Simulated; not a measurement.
# CH4, PBE: a self-consistent calculation at fixed positions

Program: an electronic-structure code (development build), plane waves with its own PAW datasets. The system is an isolated atom, molecule or cluster in a periodic box.

## Input

Lengths are in Å, energies in eV and positions fractional. Keys for the starting density, mixing and convergence are left out.

```yaml
crystal:
  lattice:
    - [12.44363, 0.0, 0.0]
    - [0.0, 12.673222, 0.0]
    - [0.0, 0.0, 12.646438]
  atoms:
    - { symbol: C, position: [0.504723241, 0.504718705, 0.489378583] }
    - { symbol: H, position: [0.488635883, 0.518236964, 0.565503814] }
    - { symbol: H, position: [0.558422334, 0.566422103, 0.457919722] }
    - { symbol: H, position: [0.441577666, 0.500663768, 0.434496186] }
    - { symbol: H, position: [0.551037009, 0.433577897, 0.478862271] }
kpoints:
  mp_grid: { grid: [1, 1, 1], shift: [0.0, 0.0, 0.0] }
magnetization:
  spin_polarized: false
scf:
  occupations: { method: fermi_dirac }
  lower_state_search: "off"
hamiltonian:
  pseudopotentials: { kind: paw }
  xc: pbe
basis:
  ecutwfc: 420
```

## Result

- Free energy: -315.4143 eV per cell, -63.0829 eV per atom (its zero depends on the PAW datasets)
- Energy extrapolated to zero smearing: -315.4143 eV per cell
- Valence electrons: 8
- k-points at the start of the run: 1
- Spin: not polarised

Electrons near each atom are the smooth valence density's integral over a sphere (radii in Å: C 1.06, H 0.66). The spheres may overlap, only waves up to 11 Å⁻¹ are summed, and the values aren't ionic charges.

| Atom | Electrons |
|---|---|
| C 1 | 4.75 |
| H 2 | 0.99 |
| H 3 | 0.86 |
| H 4 | 0.92 |
| H 5 | 0.89 |

Long-wave Fourier components of the smooth valence density, as its integral over the cell times exp(-iG·r), in electrons:

| h k l | d, Å | Re | Im |
|---|---|---|---|
| 0 1 0 | 12.673 | -7.61 | 0.23 |
| 0 0 1 | 12.646 | -7.59 | -0.64 |
| 1 0 0 | 12.444 | -7.60 | 0.35 |
| 0 1 1 | 8.952 | 7.24 | 0.39 |
| 0 1 -1 | 8.952 | 7.20 | -0.80 |
| 1 1 0 | 8.879 | 7.22 | -0.51 |
| 1 -1 0 | 8.879 | 7.25 | -0.07 |
| 1 0 1 | 8.870 | 7.23 | 0.22 |
| 1 0 -1 | 8.870 | 7.18 | -0.93 |
| 1 1 1 | 7.267 | -6.88 | -0.02 |
| 1 1 -1 | 7.267 | -6.82 | 1.01 |
| 1 -1 1 | 7.267 | -6.88 | -0.45 |
| 1 -1 -1 | 7.267 | -6.87 | 0.66 |
| 0 2 0 | 6.337 | 6.57 | -0.42 |

This state isn't known to be the ground state.
